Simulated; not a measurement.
# Ce3GaBr3, PBE: a self-consistent calculation at fixed positions

Program: an electronic-structure code (development build), plane waves with its own PAW datasets. The cell is strained, with displaced atoms. It was generated, and needn't be a real material.

## Input

Lengths are in Å, energies in eV and positions fractional. Keys for the starting density, mixing and convergence are left out.

```yaml
crystal:
  lattice:
    - [6.066701, 0.041001, -0.049175]
    - [0.041001, 5.967676, 0.029875]
    - [-0.049175, 0.029875, 6.024338]
  atoms:
    - { symbol: Ce, position: [0.52118, 0.459887, 0.009368] }
    - { symbol: Ce, position: [0.995184, 0.515568, 0.523871] }
    - { symbol: Ce, position: [0.476523, 0.960738, 0.51759] }
    - { symbol: Ga, position: [0.48488, 0.494559, 0.495693] }
    - { symbol: Br, position: [0.471675, 0.000481, 0.00229] }
    - { symbol: Br, position: [0.02219, 0.495002, 0.989514] }
    - { symbol: Br, position: [0.981067, 0.004872, 0.504924] }
kpoints:
  mp_grid: { grid: [3, 3, 3], shift: [0.0, 0.5, 0.0] }
magnetization:
  spin_polarized: false
scf:
  occupations: { method: fermi_dirac }
  lower_state_search: "off"
hamiltonian:
  pseudopotentials: { kind: paw }
  xc: pbe
basis:
  ecutwfc: 420
```

## Result

- Free energy: -31867.3717 eV per cell, -4552.4817 eV per atom (its zero depends on the PAW datasets)
- Energy extrapolated to zero smearing: -31866.9287 eV per cell
- Valence electrons: 70
- k-points at the start of the run: 14
- Spin: not polarised

Electrons near each atom are the smooth valence density's integral over a sphere (radii in Å: Ce 1.40, Ga 1.40, Br 1.40). The spheres may overlap, only waves up to 11 Å⁻¹ are summed, and the values aren't ionic charges.

| Atom | Electrons |
|---|---|
| Ce 1 | 9.35 |
| Ce 2 | 9.36 |
| Ce 3 | 9.35 |
| Ga 4 | 12.18 |
| Br 5 | 6.19 |
| Br 6 | 6.17 |
| Br 7 | 6.17 |

Long-wave Fourier components of the smooth valence density, as its integral over the cell times exp(-iG·r), in electrons:

| h k l | d, Å | Re | Im |
|---|---|---|---|
| 1 0 0 | 6.066 | -15.3 | -2.11 |
| 0 0 1 | 6.024 | -15.3 | 2.01 |
| 0 1 0 | 5.967 | -15.4 | 0.09 |
| 1 0 -1 | 4.309 | -0.92 | -0.67 |
| 1 1 0 | 4.283 | -0.28 | 0.09 |
| 0 1 1 | 4.261 | -0.76 | -3.76 |
| 1 0 1 | 4.239 | -0.55 | 2.32 |
| 1 -1 0 | 4.225 | -1.02 | -1.62 |
| 0 1 -1 | 4.218 | 0.12 | -4.01 |
| 1 1 -1 | 3.498 | -4.19 | 2.85 |
| 1 -1 -1 | 3.490 | -3.82 | -1.02 |
| 1 1 1 | 3.484 | -3.76 | -1.46 |
| 1 -1 1 | 3.429 | -4.10 | -5.26 |
| 2 0 0 | 3.033 | 31.0 | 3.03 |

This state isn't known to be the ground state.
